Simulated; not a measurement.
# Ga14Cs2, r2SCAN: a self-consistent calculation at fixed positions

Program: an electronic-structure code (development build), plane waves with its own PAW datasets. The cell is a slab in vacuum. It was generated, and needn't be a real material.

## Input

Lengths are in Å, energies in eV and positions fractional. Keys for the starting density, mixing and convergence are left out.

```yaml
crystal:
  lattice:
    - [11.080182, 0.0, 0.0]
    - [-2.37768, 6.197464, 0.0]
    - [0.0, 0.0, 12.822121]
  atoms:
    - { symbol: Ga, position: [0.444111, 0.244896, 0.229119] }
    - { symbol: Ga, position: [0.670649, 0.355581, 0.199685] }
    - { symbol: Ga, position: [0.31662, 0.895961, 0.336762] }
    - { symbol: Ga, position: [0.253955, 0.136023, 0.087833] }
    - { symbol: Ga, position: [0.319715, 0.485398, 0.336663] }
    - { symbol: Ga, position: [0.791256, 0.69117, 0.094078] }
    - { symbol: Ga, position: [0.789558, 0.122218, 0.090474] }
    - { symbol: Ga, position: [0.853143, 0.4574, 0.342022] }
    - { symbol: Ga, position: [0.070472, 0.732767, 0.082294] }
    - { symbol: Ga, position: [0.113886, 0.576758, 0.250252] }
    - { symbol: Ga, position: [0.06821, 0.347119, 0.080863] }
    - { symbol: Ga, position: [0.033157, 0.852496, 0.350186] }
    - { symbol: Ga, position: [0.039589, 0.241835, 0.350519] }
    - { symbol: Ga, position: [0.997148, 0.01497, 0.183684] }
    - { symbol: Cs, position: [0.43458, 0.715094, 0.085865] }
    - { symbol: Cs, position: [0.675072, 0.864331, 0.347943] }
kpoints:
  mp_grid: { grid: [2, 3, 1], shift: [0.0, 0.0, 0.0] }
magnetization:
  spin_polarized: false
scf:
  occupations: { method: fermi_dirac }
  lower_state_search: "off"
hamiltonian:
  pseudopotentials: { kind: paw }
  xc: r2scan
basis:
  ecutwfc: 500
```

## Result

- Free energy: -64431.2140 eV per cell, -4026.9509 eV per atom (its zero depends on the PAW datasets)
- Energy extrapolated to zero smearing: -64431.0613 eV per cell
- Valence electrons: 200
- k-points at the start of the run: 4
- Spin: not polarised

Electrons near each atom are the smooth valence density's integral over a sphere (radii in Å: Ga 1.40, Cs 1.40). The spheres may overlap, only waves up to 11 Å⁻¹ are summed, and the values aren't ionic charges.

| Atom | Electrons |
|---|---|
| Ga 1 | 11.99 |
| Ga 2 | 12.05 |
| Ga 3 | 11.79 |
| Ga 4 | 11.76 |
| Ga 5 | 11.74 |
| Ga 6 | 11.79 |
| Ga 7 | 11.69 |
| Ga 8 | 11.79 |
| Ga 9 | 11.96 |
| Ga 10 | 12.17 |
| Ga 11 | 11.98 |
| Ga 12 | 11.98 |
| Ga 13 | 11.98 |
| Ga 14 | 12.16 |
| Cs 15 | 6.69 |
| Cs 16 | 6.69 |

Long-wave Fourier components of the smooth valence density, as its integral over the cell times exp(-iG·r), in electrons:

| h k l | d, Å | Re | Im |
|---|---|---|---|
| 0 0 1 | 12.822 | 32.2 | -146 |
| 1 0 0 | 10.345 | 43.6 | -14.7 |
| 1 0 1 | 8.051 | -2.61 | -21.4 |
| 1 0 -1 | 8.051 | 20.7 | 34.3 |
| 1 -1 0 | 6.427 | -0.73 | -10.5 |
| 0 0 2 | 6.411 | -35.7 | -16.5 |
| 0 1 0 | 6.197 | -4.81 | -8.71 |
| 1 -1 1 | 5.746 | -5.76 | -1.25 |
| 1 -1 -1 | 5.746 | 19.4 | -5.82 |
| 0 1 1 | 5.580 | -4.88 | 0.56 |
| 0 1 -1 | 5.580 | 14.8 | -12.2 |
| 1 0 2 | 5.449 | 19.1 | 2.59 |
| 1 0 -2 | 5.449 | -9.89 | 9.77 |
| 2 0 0 | 5.173 | 1.79 | -1.15 |

This state isn't known to be the ground state.
